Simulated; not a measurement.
# Ag4Al4S8, PBE: a self-consistent calculation at fixed positions

Program: an electronic-structure code (development build), plane waves with its own PAW datasets. The cell is a slab in vacuum. It was generated, and needn't be a real material.

## Input

Lengths are in Å, energies in eV and positions fractional. Keys for the starting density, mixing and convergence are left out.

```yaml
crystal:
  lattice:
    - [5.776879, 0.0, 0.0]
    - [2.758665, 5.872076, 0.0]
    - [0.0, 0.0, 26.86891862]
  atoms:
    - { symbol: Ag, position: [0.871151, 0.312105, 0.44093426] }
    - { symbol: Ag, position: [0.654586, 0.794462, 0.62447951] }
    - { symbol: Ag, position: [0.156239, 0.701803, 0.39647311] }
    - { symbol: Ag, position: [0.953213, 0.171973, 0.57743855] }
    - { symbol: Al, position: [0.461649, 0.081095, 0.35223285] }
    - { symbol: Al, position: [0.257915, 0.55367, 0.53334157] }
    - { symbol: Al, position: [0.55706, 0.941248, 0.48797447] }
    - { symbol: Al, position: [0.34436, 0.407821, 0.67138763] }
    - { symbol: S, position: [0.415977, 0.781113, 0.32861237] }
    - { symbol: S, position: [0.196612, 0.245176, 0.50879425] }
    - { symbol: S, position: [0.064323, 0.379737, 0.36238565] }
    - { symbol: S, position: [0.871563, 0.837227, 0.54525032] }
    - { symbol: S, position: [0.699744, 0.017156, 0.41816899] }
    - { symbol: S, position: [0.512652, 0.471199, 0.60032322] }
    - { symbol: S, position: [0.459808, 0.649175, 0.47436799] }
    - { symbol: S, position: [0.242529, 0.118839, 0.65431256] }
kpoints:
  mp_grid: { grid: [4, 3, 1], shift: [0.0, 0.5, 0.0] }
magnetization:
  spin_polarized: false
scf:
  occupations: { method: fermi_dirac }
hamiltonian:
  pseudopotentials: { kind: paw }
  xc: pbe
basis:
  ecutwfc: 420
```

## Result

- Free energy: -39734.1284 eV per cell, -2483.3830 eV per atom (its zero depends on the PAW datasets)
- Energy extrapolated to zero smearing: -39733.9853 eV per cell
- Valence electrons: 136
- k-points at the start of the run: 7
- Spin: not polarised

Electrons near each atom are the smooth valence density's integral over a sphere (radii in Å: Ag 1.40, Al 1.40, S 1.32). The spheres may overlap, only waves up to 11 Å⁻¹ are summed, and the values aren't ionic charges.

| Atom | Electrons |
|---|---|
| Ag 1 | 18.03 |
| Ag 2 | 17.94 |
| Ag 3 | 17.97 |
| Ag 4 | 18.05 |
| Al 5 | 2.35 |
| Al 6 | 2.57 |
| Al 7 | 2.61 |
| Al 8 | 2.00 |
| S 9 | 5.24 |
| S 10 | 5.52 |
| S 11 | 5.25 |
| S 12 | 5.51 |
| S 13 | 5.54 |
| S 14 | 5.48 |
| S 15 | 5.51 |
| S 16 | 5.29 |

Long-wave Fourier components of the smooth valence density, as its integral over the cell times exp(-iG·r), in electrons:

| h k l | d, Å | Re | Im |
|---|---|---|---|
| 0 0 1 | 26.869 | -109 | 1.19 |
| 0 0 2 | 13.434 | 46.7 | -1.14 |
| 0 0 3 | 8.956 | 12.9 | -1.16 |
| 0 0 4 | 6.717 | -42.2 | 5.67 |
| 0 1 0 | 5.872 | 2.05 | 1.22 |
| 0 1 1 | 5.737 | 3.45 | 13.3 |
| 0 1 -1 | 5.737 | -5.10 | -7.18 |
| 0 1 2 | 5.381 | -6.37 | -28.8 |
| 0 1 -2 | 5.381 | 2.87 | 3.80 |
| 0 0 5 | 5.374 | 40.6 | -10.3 |
| 1 0 0 | 5.229 | 17.5 | 7.22 |
| 1 1 0 | 5.138 | 6.25 | -20.4 |
| 1 0 1 | 5.132 | -31.2 | -17.0 |
| 1 0 -1 | 5.132 | -5.28 | -0.74 |

This state isn't known to be the ground state.
